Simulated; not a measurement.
# Ag2Ga2Cl8Be, PBE: a self-consistent calculation at fixed positions

Program: an electronic-structure code (development build), plane waves with its own PAW datasets. The cell is a crystal's, with a point defect. It was generated, and needn't be a real material.

## Input

Lengths are in Å, energies in eV and positions fractional. Keys for the starting density, mixing and convergence are left out.

```yaml
crystal:
  lattice:
    - [5.521316, -0.065319, 0.038525]
    - [-0.065319, 5.55931, -0.050777]
    - [0.072614, -0.095707, 10.512089]
  atoms:
    - { symbol: Ag, position: [0.982718, 0.983159, 0.487037] }
    - { symbol: Ag, position: [0.032126, 0.055559, 0.002701] }
    - { symbol: Ga, position: [0.019821, 0.515582, 0.246506] }
    - { symbol: Ga, position: [0.480901, 0.984179, 0.754934] }
    - { symbol: Cl, position: [0.24359, 0.214831, 0.384441] }
    - { symbol: Cl, position: [0.285275, 0.787858, 0.636884] }
    - { symbol: Cl, position: [0.748956, 0.758732, 0.364004] }
    - { symbol: Cl, position: [0.731472, 0.208019, 0.615421] }
    - { symbol: Cl, position: [0.242932, 0.711098, 0.147952] }
    - { symbol: Cl, position: [0.291477, 0.245905, 0.880118] }
    - { symbol: Cl, position: [0.773129, 0.297552, 0.123939] }
    - { symbol: Cl, position: [0.757952, 0.765646, 0.866918] }
    - { symbol: Be, position: [0.924696, 0.481389, 0.765807] }
kpoints:
  mp_grid: { grid: [3, 3, 2], shift: [0.0, 0.5, 0.0] }
magnetization:
  spin_polarized: true
scf:
  occupations: { method: fermi_dirac, width: 0.0895 }
hamiltonian:
  pseudopotentials: { kind: paw }
  xc: pbe
total_charge: 1
basis:
  ecutwfc: 420
```

## Result

- Free energy: -31485.3508 eV per cell, -2421.9501 eV per atom (its zero depends on the PAW datasets)
- Energy extrapolated to zero smearing: -31485.3274 eV per cell
- Valence electrons: 121
- k-points at the start of the run: 10
- Spin: collinear
- Total spin moment of the cell: about 0.5 μB

Electrons near each atom are the smooth valence density's integral over a sphere (radii in Å: Ag 1.40, Ga 1.40, Cl 1.28, Be 1.31). The spheres may overlap, only waves up to 11 Å⁻¹ are summed, and the values aren't ionic charges. The spin moments are the program's own, from other spheres that don't overlap.

| Atom | Electrons | Spin moment, μB |
|---|---|---|
| Ag 1 | 18.49 | 0.00 |
| Ag 2 | 18.21 | 0.00 |
| Ga 3 | 12.45 | 0.00 |
| Ga 4 | 12.59 | 0.01 |
| Cl 5 | 6.28 | 0.00 |
| Cl 6 | 6.40 | 0.01 |
| Cl 7 | 6.31 | 0.00 |
| Cl 8 | 6.27 | 0.02 |
| Cl 9 | 6.41 | 0.00 |
| Cl 10 | 6.36 | 0.02 |
| Cl 11 | 6.28 | 0.00 |
| Cl 12 | 6.24 | 0.01 |
| Be 13 | 1.30 | 0.10 |

Long-wave Fourier components of the smooth valence density, as its integral over the cell times exp(-iG·r), in electrons:

| h k l | d, Å | Re | Im |
|---|---|---|---|
| 0 0 1 | 10.510 | 0.18 | -0.79 |
| 0 1 0 | 5.558 | 33.0 | -1.73 |
| 1 0 0 | 5.520 | 31.8 | -3.53 |
| 0 0 2 | 5.255 | 7.18 | 2.84 |
| 0 1 -1 | 4.950 | -5.82 | -29.8 |
| 1 0 1 | 4.914 | 0.39 | -29.8 |
| 0 1 1 | 4.877 | -4.80 | 15.5 |
| 1 0 -1 | 4.860 | 1.28 | 20.4 |
| 1 -1 0 | 3.963 | 8.56 | 1.17 |
| 1 1 0 | 3.871 | 5.56 | -5.16 |
| 0 1 -2 | 3.853 | 29.3 | -14.6 |
| 1 0 2 | 3.832 | 27.7 | 2.27 |
| 0 1 2 | 3.784 | 28.0 | -5.00 |
| 1 0 -2 | 3.780 | 28.0 | 0.60 |

This state isn't known to be the ground state.
